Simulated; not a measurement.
# CBr4, PBEsol: a self-consistent calculation at fixed positions

Program: an electronic-structure code (development build), plane waves with its own PAW datasets. The system is an isolated atom, molecule or cluster in a periodic box.

## Input

Lengths are in Å, energies in eV and positions fractional. Keys for the starting density, mixing and convergence are left out.

```yaml
crystal:
  lattice:
    - [11.167542, 0.0, 0.0]
    - [0.0, 10.660814, 0.0]
    - [0.0, 0.0, 10.729747]
  atoms:
    - { symbol: C, position: [0.499890587, 0.553727561, 0.460163751] }
    - { symbol: Br, position: [0.642649486, 0.625663975, 0.373568325] }
    - { symbol: Br, position: [0.357350514, 0.606895836, 0.371931105] }
    - { symbol: Br, position: [0.498018016, 0.621253883, 0.628068895] }
    - { symbol: Br, position: [0.509808108, 0.374336025, 0.464503738] }
kpoints:
  mp_grid: { grid: [1, 1, 1], shift: [0.0, 0.0, 0.0] }
magnetization:
  spin_polarized: false
scf:
  occupations: { method: fermi_dirac }
  lower_state_search: "off"
hamiltonian:
  pseudopotentials: { kind: paw }
  xc: pbesol
basis:
  ecutwfc: 420
```

## Result

- Free energy: -11191.2303 eV per cell, -2238.2461 eV per atom (its zero depends on the PAW datasets)
- Energy extrapolated to zero smearing: -11191.2303 eV per cell
- Valence electrons: 32
- k-points at the start of the run: 1
- Spin: not polarised

Electrons near each atom are the smooth valence density's integral over a sphere (radii in Å: C 1.06, Br 1.40). The spheres may overlap, only waves up to 11 Å⁻¹ are summed, and the values aren't ionic charges.

| Atom | Electrons |
|---|---|
| C 1 | 3.82 |
| Br 2 | 6.10 |
| Br 3 | 6.16 |
| Br 4 | 6.16 |
| Br 5 | 6.18 |

Long-wave Fourier components of the smooth valence density, as its integral over the cell times exp(-iG·r), in electrons:

| h k l | d, Å | Re | Im |
|---|---|---|---|
| 1 0 0 | 11.168 | -25.1 | 0.33 |
| 0 0 1 | 10.730 | -23.6 | -7.00 |
| 0 1 0 | 10.661 | -22.6 | 9.76 |
| 1 0 1 | 7.737 | 19.0 | 3.02 |
| 1 0 -1 | 7.737 | 18.8 | -3.71 |
| 1 1 0 | 7.711 | 17.6 | -6.04 |
| 1 -1 0 | 7.711 | 17.9 | 6.32 |
| 0 1 1 | 7.563 | 18.8 | -0.47 |
| 0 1 -1 | 7.563 | 14.7 | -10.6 |
| 1 1 1 | 6.262 | -13.3 | 0.96 |
| 1 1 -1 | 6.262 | -13.6 | 5.51 |
| 1 -1 1 | 6.262 | -13.3 | -6.01 |
| 1 -1 -1 | 6.262 | -13.7 | -0.49 |
| 2 0 0 | 5.584 | 11.5 | -0.52 |

This state isn't known to be the ground state.
